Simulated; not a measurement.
# Ti4Yb4, PBE: a self-consistent calculation at fixed positions

Program: an electronic-structure code (development build), plane waves with its own PAW datasets. The cell is a known structure type with other elements put in, at an estimated volume. It was generated, and needn't be a real material.

## Input

Lengths are in Å, energies in eV and positions fractional. Keys for the starting density, mixing and convergence are left out.

```yaml
crystal:
  lattice:
    - [3.7257408, 0.0, 0.0]
    - [3.7257408, -10.22401088, 0.0]
    - [0.0, 0.0, -4.19888245]
  atoms:
    - { symbol: Ti, position: [0.4295, 0.0705, 0.75] }
    - { symbol: Ti, position: [0.4295, 0.5705, 0.75] }
    - { symbol: Ti, position: [0.5705, 0.4295, 0.25] }
    - { symbol: Ti, position: [0.5705, 0.9295, 0.25] }
    - { symbol: Yb, position: [0.1402, 0.3598, 0.75] }
    - { symbol: Yb, position: [0.1402, 0.8598, 0.75] }
    - { symbol: Yb, position: [0.8598, 0.1402, 0.25] }
    - { symbol: Yb, position: [0.8598, 0.6402, 0.25] }
kpoints:
  mp_grid: { grid: [5, 2, 4], shift: [0.0, 0.0, 0.5] }
magnetization:
  spin_polarized: true
scf:
  occupations: { method: fermi_dirac }
hamiltonian:
  pseudopotentials: { kind: paw }
  xc: pbe
basis:
  ecutwfc: 420
```

## Result

- Free energy: -65173.2734 eV per cell, -8146.6592 eV per atom (its zero depends on the PAW datasets)
- Energy extrapolated to zero smearing: -65173.0351 eV per cell
- Valence electrons: 144
- k-points at the start of the run: 12
- Spin: collinear, with every site's spin moment under 0.01 μB

Electrons near each atom are the smooth valence density's integral over a sphere (radii in Å: Ti 1.40, Yb 1.40). The spheres may overlap, only waves up to 11 Å⁻¹ are summed, and the values aren't ionic charges.

| Atom | Electrons |
|---|---|
| Ti 1 | 11.21 |
| Ti 2 | 11.21 |
| Ti 3 | 11.21 |
| Ti 4 | 11.21 |
| Yb 5 | 22.32 |
| Yb 6 | 22.32 |
| Yb 7 | 22.32 |
| Yb 8 | 22.32 |

Long-wave Fourier components of the smooth valence density, as its integral over the cell times exp(-iG·r), in electrons:

| h k l | d, Å | Re | Im |
|---|---|---|---|
| 0 2 0 | 5.112 | 9.69 | 0.00 |
| 1 0 0 | 3.501 | 15.8 | 0.00 |
| 1 2 0 | 3.501 | 15.8 | 0.00 |
| 0 2 1 | 3.245 | -43.6 | 0.00 |
| 0 2 -1 | 3.245 | 43.6 | 0.00 |
| 1 0 1 | 2.689 | 58.3 | 0.00 |
| 1 0 -1 | 2.689 | -58.3 | 0.00 |
| 1 2 1 | 2.689 | -58.3 | 0.00 |
| 1 2 -1 | 2.689 | 58.3 | 0.00 |
| 0 4 0 | 2.556 | -59.4 | 0.00 |
| 1 4 0 | 2.515 | -57.3 | 0.00 |
| 1 -2 0 | 2.515 | -57.3 | 0.00 |
| 0 4 1 | 2.183 | 40.4 | 0.00 |
| 0 4 -1 | 2.183 | -40.4 | 0.00 |

This state isn't known to be the ground state.
